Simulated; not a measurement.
# PPu, r2SCAN: a self-consistent calculation at fixed positions

Program: an electronic-structure code (development build), plane waves with its own PAW datasets. The cell matches entry 1537739 of the Crystallography Open Database, at 1.026 times its volume per atom.

## Input

Lengths are in Å, energies in eV and positions fractional. Keys for the starting density, mixing and convergence are left out.

```yaml
crystal:
  lattice:
    - [0.0, 2.855873, 2.855873]
    - [2.855873, 0.0, 2.855873]
    - [2.855873, 2.855873, 0.0]
  atoms:
    - { symbol: P, position: [0.5, 0.5, 0.5] }
    - { symbol: Pu, position: [0.0, 0.0, 0.0] }
kpoints:
  mp_grid: { grid: [6, 6, 6], shift: [0.0, 0.0, 0.0] }
magnetization:
  spin_polarized: false
scf:
  occupations: { method: methfessel_paxton, width: 0.2083 }
hamiltonian:
  pseudopotentials: { kind: paw }
  xc: r2scan
basis:
  ecutwfc: 500
```

## Result

- Free energy: -15837.6063 eV per cell, -7918.8031 eV per atom (its zero depends on the PAW datasets)
- Energy extrapolated to zero smearing: -15837.6062 eV per cell
- Valence electrons: 21
- k-points at the start of the run: 112 (the crystal's symmetry wasn't imposed)
- Spin: not polarised

Electrons near each atom are the smooth valence density's integral over a sphere (radii in Å: P 1.39, Pu 1.40). The spheres may overlap, only waves up to 11 Å⁻¹ are summed, and the values aren't ionic charges.

| Atom | Electrons |
|---|---|
| P 1 | 4.70 |
| Pu 2 | 13.16 |

Long-wave Fourier components of the smooth valence density, as the integral over the cell of the density times exp(-iG·r), in electrons:

| h k l | d, Å | Re | Im |
|---|---|---|---|
| 0 0 1 | 3.298 | 6.03 | 0.00 |
| 0 1 0 | 3.298 | 6.03 | 0.00 |
| 1 0 0 | 3.298 | 6.03 | 0.00 |
| 1 1 1 | 3.298 | 6.06 | 0.00 |
| 0 1 1 | 2.856 | 8.49 | 0.00 |
| 1 0 1 | 2.856 | 8.49 | 0.00 |
| 1 1 0 | 2.856 | 8.49 | 0.00 |
| 0 1 -1 | 2.019 | 3.86 | 0.00 |
| 1 0 -1 | 2.019 | 3.86 | 0.00 |
| 1 1 2 | 2.019 | 3.86 | 0.00 |
| 1 2 1 | 2.019 | 3.86 | 0.00 |
| 1 -1 0 | 2.019 | 3.86 | 0.00 |
| 2 1 1 | 2.019 | 3.86 | 0.00 |
| 0 1 2 | 1.722 | 2.26 | 0.00 |

This state isn't known to be the ground state.
